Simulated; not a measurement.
# Bi4Pt2F8, r2SCAN: a self-consistent calculation at fixed positions

Program: an electronic-structure code (development build), plane waves with its own PAW datasets. The cell is a known structure type with other elements put in, at an estimated volume, with no exact symmetry. It was generated, and needn't be a real material.

## Input

Lengths are in Å, energies in eV and positions fractional. Keys for the starting density, mixing and convergence are left out.

```yaml
crystal:
  lattice:
    - [-0.00187634, 0.01459518, 6.2880127]
    - [4.48735799, -4.30451526, 3.13198788]
    - [4.49646433, 4.31174526, -3.13472529]
  atoms:
    - { symbol: Bi, position: [0.310894, 0.858706, 0.476365] }
    - { symbol: Bi, position: [0.154029, 0.521394, 0.838338] }
    - { symbol: Bi, position: [0.683532, 0.107562, 0.519493] }
    - { symbol: Bi, position: [0.812079, 0.522891, 0.163911] }
    - { symbol: Pt, position: [0.134975, 0.9944, 0.964903] }
    - { symbol: Pt, position: [0.681461, 0.032362, 0.031141] }
    - { symbol: F, position: [0.271879, 0.065785, 0.330867] }
    - { symbol: F, position: [0.378333, 0.685979, 0.148844] }
    - { symbol: F, position: [0.043195, 0.896937, 0.718284] }
    - { symbol: F, position: [0.940157, 0.314039, 0.900415] }
    - { symbol: F, position: [0.754371, 0.682066, 0.893563] }
    - { symbol: F, position: [0.827755, 0.88904, 0.32025] }
    - { symbol: F, position: [0.571284, 0.322616, 0.123841] }
    - { symbol: F, position: [0.437233, 0.12088, 0.680455] }
kpoints:
  mp_grid: { grid: [4, 3, 3], shift: [0.5, 0.0, 0.5] }
magnetization:
  spin_polarized: false
scf:
  occupations: { method: methfessel_paxton, width: 0.1729 }
  lower_state_search: "off"
hamiltonian:
  pseudopotentials: { kind: paw }
  xc: r2scan
basis:
  ecutwfc: 500
```

## Result

- Free energy: -81177.7467 eV per cell, -5798.4105 eV per atom (its zero depends on the PAW datasets)
- Energy extrapolated to zero smearing: -81177.7459 eV per cell
- Valence electrons: 152
- k-points at the start of the run: 18
- Spin: not polarised

Electrons near each atom are the smooth valence density's integral over a sphere (radii in Å: Bi 1.40, Pt 1.40, F 0.96). The spheres may overlap, only waves up to 11 Å⁻¹ are summed, and the values aren't ionic charges.

| Atom | Electrons |
|---|---|
| Bi 1 | 13.22 |
| Bi 2 | 12.59 |
| Bi 3 | 12.89 |
| Bi 4 | 12.62 |
| Pt 5 | 17.77 |
| Pt 6 | 17.08 |
| F 7 | 6.95 |
| F 8 | 6.74 |
| F 9 | 7.09 |
| F 10 | 6.76 |
| F 11 | 6.73 |
| F 12 | 6.83 |
| F 13 | 6.80 |
| F 14 | 6.76 |

Long-wave Fourier components of the smooth valence density, as its integral over the cell times exp(-iG·r), in electrons:

| h k l | d, Å | Re | Im |
|---|---|---|---|
| 0 0 1 | 6.229 | 28.2 | -1.21 |
| 0 1 0 | 6.219 | 34.4 | 3.84 |
| 1 0 -1 | 5.153 | 0.74 | -4.00 |
| 1 1 0 | 5.150 | 4.40 | 3.11 |
| 1 0 0 | 5.094 | 3.60 | 5.65 |
| 1 1 -1 | 5.071 | 10.6 | 0.31 |
| 0 1 1 | 4.492 | -10.0 | -1.57 |
| 0 1 -1 | 4.315 | -17.1 | -3.51 |
| 1 1 1 | 3.370 | -8.68 | -8.51 |
| 1 -1 -1 | 3.368 | 13.0 | 5.64 |
| 1 0 -2 | 3.365 | -23.4 | -17.3 |
| 1 2 0 | 3.360 | 23.7 | 14.7 |
| 1 0 1 | 3.316 | 24.0 | 22.6 |
| 1 -1 0 | 3.313 | -16.2 | -11.7 |

This state isn't known to be the ground state.
